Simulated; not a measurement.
# Nd4Sb4Au4, PBE: a self-consistent calculation at fixed positions

Program: an electronic-structure code (development build), plane waves with its own PAW datasets. The cell is strained, with displaced atoms. It was generated, and needn't be a real material.

## Input

Lengths are in Å, energies in eV and positions fractional. Keys for the starting density, mixing and convergence are left out.

```yaml
crystal:
  lattice:
    - [2.339356, 4.049749, -0.003486]
    - [-4.695517, 0.009697, -0.000698]
    - [0.002511, -0.015934, 16.920777]
  atoms:
    - { symbol: Nd, position: [0.981485, 0.99998, 0.005064] }
    - { symbol: Nd, position: [0.973692, 0.964631, 0.500937] }
    - { symbol: Sb, position: [0.686909, 0.325519, 0.114652] }
    - { symbol: Sb, position: [0.339065, 0.700232, 0.604482] }
    - { symbol: Sb, position: [0.656698, 0.347091, 0.386224] }
    - { symbol: Sb, position: [0.321732, 0.632386, 0.891843] }
    - { symbol: Au, position: [0.689763, 0.307667, 0.654798] }
    - { symbol: Au, position: [0.358756, 0.661959, 0.154229] }
    - { symbol: Au, position: [0.642871, 0.300855, 0.847445] }
    - { symbol: Au, position: [0.34971, 0.681486, 0.340806] }
    - { symbol: Nd, position: [0.970358, 0.999935, 0.254647] }
    - { symbol: Nd, position: [0.013746, 0.992625, 0.75219] }
kpoints:
  mp_grid: { grid: [5, 5, 1], shift: [0.0, 0.0, 0.0] }
magnetization:
  spin_polarized: false
scf:
  occupations: { method: fermi_dirac }
  lower_state_search: "off"
hamiltonian:
  pseudopotentials: { kind: paw }
  xc: pbe
basis:
  ecutwfc: 420
```

## Result

- Free energy: -107862.5728 eV per cell, -8988.5477 eV per atom (its zero depends on the PAW datasets)
- Energy extrapolated to zero smearing: -107861.2309 eV per cell
- Valence electrons: 192
- k-points at the start of the run: 13
- Spin: not polarised

Electrons near each atom are the smooth valence density's integral over a sphere (radii in Å: Nd 1.40, Sb 1.40, Au 1.40). The spheres may overlap, only waves up to 11 Å⁻¹ are summed, and the values aren't ionic charges.

| Atom | Electrons |
|---|---|
| Nd 1 | 11.47 |
| Nd 2 | 11.49 |
| Sb 3 | 13.20 |
| Sb 4 | 13.22 |
| Sb 5 | 13.19 |
| Sb 6 | 13.18 |
| Au 7 | 17.89 |
| Au 8 | 17.89 |
| Au 9 | 17.88 |
| Au 10 | 17.91 |
| Nd 11 | 11.51 |
| Nd 12 | 11.47 |

Long-wave Fourier components of the smooth valence density, as its integral over the cell times exp(-iG·r), in electrons:

| h k l | d, Å | Re | Im |
|---|---|---|---|
| 0 0 1 | 16.921 | 0.22 | -1.87 |
| 0 0 2 | 8.460 | -16.2 | 0.01 |
| 0 0 3 | 5.640 | -0.05 | 2.80 |
| 0 0 4 | 4.230 | -47.5 | -4.34 |
| 0 1 0 | 4.071 | -10.3 | 0.36 |
| 1 -1 0 | 4.056 | -17.6 | 5.37 |
| 1 0 0 | 4.055 | -17.9 | 5.32 |
| 0 1 -1 | 3.959 | -22.0 | -8.66 |
| 0 1 1 | 3.957 | 16.5 | -1.02 |
| 1 -1 -1 | 3.945 | -16.2 | 8.65 |
| 1 0 -1 | 3.945 | 11.8 | -4.09 |
| 1 -1 1 | 3.944 | 21.2 | -1.46 |
| 1 0 1 | 3.941 | -12.9 | 1.74 |
| 0 1 -2 | 3.670 | 2.99 | 5.74 |

This state isn't known to be the ground state.
